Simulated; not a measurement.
# Se8Cu4Ce4, PBE: a self-consistent calculation at fixed positions

Program: an electronic-structure code (development build), plane waves with its own PAW datasets. The cell is strained, with displaced atoms. It was generated, and needn't be a real material.

## Input

Lengths are in Å, energies in eV and positions fractional. Keys for the starting density, mixing and convergence are left out.

```yaml
crystal:
  lattice:
    - [6.639281, -0.035637, -0.02084]
    - [-0.039685, 7.472725, -0.000209]
    - [-0.926862, 0.004661, 6.998519]
  atoms:
    - { symbol: Se, position: [0.584163, 0.254818, 0.004909] }
    - { symbol: Se, position: [0.379817, 0.783579, 0.479501] }
    - { symbol: Se, position: [0.39094, 0.702674, 0.987844] }
    - { symbol: Se, position: [0.62424, 0.204271, 0.479615] }
    - { symbol: Se, position: [0.11592, 0.413077, 0.300945] }
    - { symbol: Se, position: [0.921772, 0.920573, 0.23106] }
    - { symbol: Se, position: [0.878118, 0.615759, 0.718368] }
    - { symbol: Se, position: [0.122934, 0.108194, 0.764901] }
    - { symbol: Cu, position: [0.063992, 0.639184, 0.032894] }
    - { symbol: Cu, position: [0.928758, 0.15591, 0.431295] }
    - { symbol: Cu, position: [0.923168, 0.357091, 0.975746] }
    - { symbol: Cu, position: [0.079663, 0.827163, 0.551236] }
    - { symbol: Ce, position: [0.303068, 0.061252, 0.184896] }
    - { symbol: Ce, position: [0.734146, 0.534155, 0.314964] }
    - { symbol: Ce, position: [0.719995, 0.91563, 0.807762] }
    - { symbol: Ce, position: [0.323404, 0.449142, 0.689342] }
kpoints:
  mp_grid: { grid: [3, 3, 3], shift: [0.5, 0.0, 0.5] }
magnetization:
  spin_polarized: false
scf:
  occupations: { method: fermi_dirac }
  lower_state_search: "off"
hamiltonian:
  pseudopotentials: { kind: paw }
  xc: pbe
basis:
  ecutwfc: 420
```

## Result

- Free energy: -96572.2109 eV per cell, -6035.7632 eV per atom (its zero depends on the PAW datasets)
- Energy extrapolated to zero smearing: -96571.6510 eV per cell
- Valence electrons: 252
- k-points at the start of the run: 14
- Spin: not polarised

Electrons near each atom are the smooth valence density's integral over a sphere (radii in Å: Se 1.40, Cu 1.40, Ce 1.40). The spheres may overlap, only waves up to 11 Å⁻¹ are summed, and the values aren't ionic charges.

| Atom | Electrons |
|---|---|
| Se 1 | 15.19 |
| Se 2 | 15.30 |
| Se 3 | 15.20 |
| Se 4 | 15.34 |
| Se 5 | 15.25 |
| Se 6 | 15.24 |
| Se 7 | 15.29 |
| Se 8 | 15.10 |
| Cu 9 | 18.76 |
| Cu 10 | 19.02 |
| Cu 11 | 18.55 |
| Cu 12 | 18.86 |
| Ce 13 | 9.37 |
| Ce 14 | 9.37 |
| Ce 15 | 9.39 |
| Ce 16 | 9.33 |

Long-wave Fourier components of the smooth valence density, as its integral over the cell times exp(-iG·r), in electrons:

| h k l | d, Å | Re | Im |
|---|---|---|---|
| 0 1 0 | 7.472 | -2.36 | 0.57 |
| 0 0 1 | 6.996 | -2.40 | -5.14 |
| 1 0 0 | 6.579 | 53.5 | -2.77 |
| 1 0 -1 | 5.150 | -5.22 | 4.95 |
| 0 1 -1 | 5.107 | -18.1 | 0.67 |
| 0 1 1 | 5.107 | -39.6 | -4.28 |
| 1 -1 0 | 4.964 | -30.2 | -3.57 |
| 1 1 0 | 4.912 | 24.6 | 4.45 |
| 1 0 1 | 4.500 | -1.66 | -3.71 |
| 1 -1 -1 | 4.257 | -27.9 | -11.1 |
| 1 1 -1 | 4.224 | -28.4 | 7.99 |
| 1 -1 1 | 3.868 | -6.13 | 7.33 |
| 1 1 1 | 3.843 | -19.0 | -5.27 |
| 0 2 0 | 3.736 | -31.1 | -10.3 |

This state isn't known to be the ground state.
